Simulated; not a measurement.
# Sm2In4Rh2, a composed functional: a self-consistent calculation at fixed positions

Program: an electronic-structure code (development build), plane waves with its own PAW datasets. The cell matches entry 7222785 of the Crystallography Open Database, at 0.999 times its volume per atom.

## Input

Lengths are in Å, energies in eV and positions fractional. Keys for the starting density, mixing and convergence are left out.

```yaml
crystal:
  lattice:
    - [2.1897381, 5.04474472, 0.0]
    - [2.1897381, -5.04474472, 0.0]
    - [0.0, 0.0, -7.88025812]
  atoms:
    - { symbol: Sm, position: [0.06674, 0.93326, 0.75] }
    - { symbol: Sm, position: [0.93326, 0.06674, 0.25] }
    - { symbol: In, position: [0.35494, 0.64506, 0.94915] }
    - { symbol: In, position: [0.64506, 0.35494, 0.44915] }
    - { symbol: In, position: [0.64506, 0.35494, 0.05085] }
    - { symbol: In, position: [0.35494, 0.64506, 0.55085] }
    - { symbol: Rh, position: [0.7854, 0.2146, 0.75] }
    - { symbol: Rh, position: [0.2146, 0.7854, 0.25] }
kpoints:
  mp_grid: { grid: [5, 5, 3], shift: [0.0, 0.0, 0.5] }
magnetization:
  spin_polarized: false
scf:
  occupations: { method: fermi_dirac }
  lower_state_search: "off"
hamiltonian:
  pseudopotentials: { kind: paw }
  xc: { exchange: { b88: 0.45, rpw86: 0.55 }, correlation: pbe }
basis:
  ecutwfc: 420
```

## Result

- Free energy: -51979.3818 eV per cell, -6497.4227 eV per atom (its zero depends on the PAW datasets)
- Energy extrapolated to zero smearing: -51978.6955 eV per cell
- Valence electrons: 118
- k-points at the start of the run: 18
- Spin: not polarised

Electrons near each atom are the smooth valence density's integral over a sphere (radii in Å: Sm 1.40, In 1.40, Rh 1.40). The spheres may overlap, only waves up to 11 Å⁻¹ are summed, and the values aren't ionic charges.

| Atom | Electrons |
|---|---|
| Sm 1 | 13.75 |
| Sm 2 | 13.75 |
| In 3 | 11.62 |
| In 4 | 11.62 |
| In 5 | 11.62 |
| In 6 | 11.62 |
| Rh 7 | 16.35 |
| Rh 8 | 16.35 |

Long-wave Fourier components of the smooth valence density, as its integral over the cell times exp(-iG·r), in electrons:

| h k l | d, Å | Re | Im |
|---|---|---|---|
| 1 -1 0 | 5.045 | -19.8 | 0.00 |
| 1 -1 1 | 4.249 | -6.44 | 0.00 |
| 1 -1 -1 | 4.249 | 6.44 | 0.00 |
| 0 1 0 | 4.017 | 2.80 | 0.00 |
| 1 0 0 | 4.017 | 2.80 | 0.00 |
| 0 0 2 | 3.940 | -17.9 | 0.00 |
| 0 1 1 | 3.579 | 7.07 | 0.00 |
| 0 1 -1 | 3.579 | -7.07 | 0.00 |
| 1 0 1 | 3.579 | -7.07 | 0.00 |
| 1 0 -1 | 3.579 | 7.07 | 0.00 |
| 1 -1 2 | 3.105 | 1.83 | 0.00 |
| 1 -1 -2 | 3.105 | 1.83 | 0.00 |
| 0 1 2 | 2.813 | -33.4 | 0.00 |
| 0 1 -2 | 2.813 | -33.4 | 0.00 |

This state isn't known to be the ground state.
